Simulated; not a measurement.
# Co2O4, PBE +U: a self-consistent calculation at fixed positions

Program: an electronic-structure code (development build), plane waves with its own PAW datasets. The cell is a known structure type with other elements put in, at an estimated volume. It was generated, and needn't be a real material.

## Input

Lengths are in Å, energies in eV and positions fractional. Keys for the starting density, mixing and convergence are left out.

```yaml
crystal:
  lattice:
    - [4.43026653, 0.0, 0.0]
    - [0.0, 4.43026653, 0.0]
    - [0.0, 0.0, 2.91224313]
  atoms:
    - { symbol: Co, position: [0.0, 0.0, 0.0], spin: 5.0 }
    - { symbol: Co, position: [0.5, 0.5, 0.5], spin: 5.0 }
    - { symbol: O, position: [0.304, 0.304, 0.0] }
    - { symbol: O, position: [0.696, 0.696, 0.0] }
    - { symbol: O, position: [0.804, 0.196, 0.5] }
    - { symbol: O, position: [0.196, 0.804, 0.5] }
kpoints:
  mp_grid: { grid: [4, 4, 6], shift: [0.5, 0.5, 0.0] }
magnetization:
  spin_polarized: true
scf:
  occupations: { method: fermi_dirac }
hamiltonian:
  pseudopotentials: { kind: paw }
  xc: pbe
  hubbard:
    projectors: all-electron-ortho-atomic
    sites: [{ species: Co, l: d, u_eff: 1.81 }]
basis:
  ecutwfc: 420
```

## Result

- Free energy: -12514.8776 eV per cell, -2085.8129 eV per atom (its zero depends on the PAW datasets)
- Energy extrapolated to zero smearing: -12514.8428 eV per cell
- Valence electrons: 58
- k-points at the start of the run: 12
- Spin: collinear
- Total spin moment of the cell: about 2.1 μB

Electrons near each atom are the smooth valence density's integral over a sphere (radii in Å: Co 1.39, O 0.95). The spheres may overlap, only waves up to 11 Å⁻¹ are summed, and the values aren't ionic charges. The spin moments are the program's own, from other spheres that don't overlap.

| Atom | Electrons | Spin moment, μB |
|---|---|---|
| Co 1 | 17.75 | 0.57 |
| Co 2 | 17.75 | 0.57 |
| O 3 | 5.59 | 0.21 |
| O 4 | 5.59 | 0.21 |
| O 5 | 5.59 | 0.21 |
| O 6 | 5.59 | 0.21 |

Long-wave Fourier components of the smooth valence density, as the integral over the cell of the density times exp(-iG·r), in electrons:

| h k l | d, Å | Re | Im |
|---|---|---|---|
| 1 1 0 | 3.133 | 27.2 | 0.00 |
| 1 -1 0 | 3.133 | 27.2 | 0.00 |
| 0 1 1 | 2.433 | 17.0 | 0.00 |
| 0 1 -1 | 2.433 | 17.0 | 0.00 |
| 1 0 1 | 2.433 | 17.0 | 0.00 |
| 1 0 -1 | 2.433 | 17.0 | 0.00 |
| 0 2 0 | 2.215 | 10.2 | 0.00 |
| 2 0 0 | 2.215 | 10.2 | 0.00 |
| 1 1 1 | 2.133 | -11.5 | 0.00 |
| 1 1 -1 | 2.133 | -11.5 | 0.00 |
| 1 -1 1 | 2.133 | 11.5 | 0.00 |
| 1 -1 -1 | 2.133 | 11.5 | 0.00 |
| 1 2 0 | 1.981 | 6.99 | 0.00 |
| 1 -2 0 | 1.981 | -6.99 | 0.00 |

This state isn't known to be the ground state.
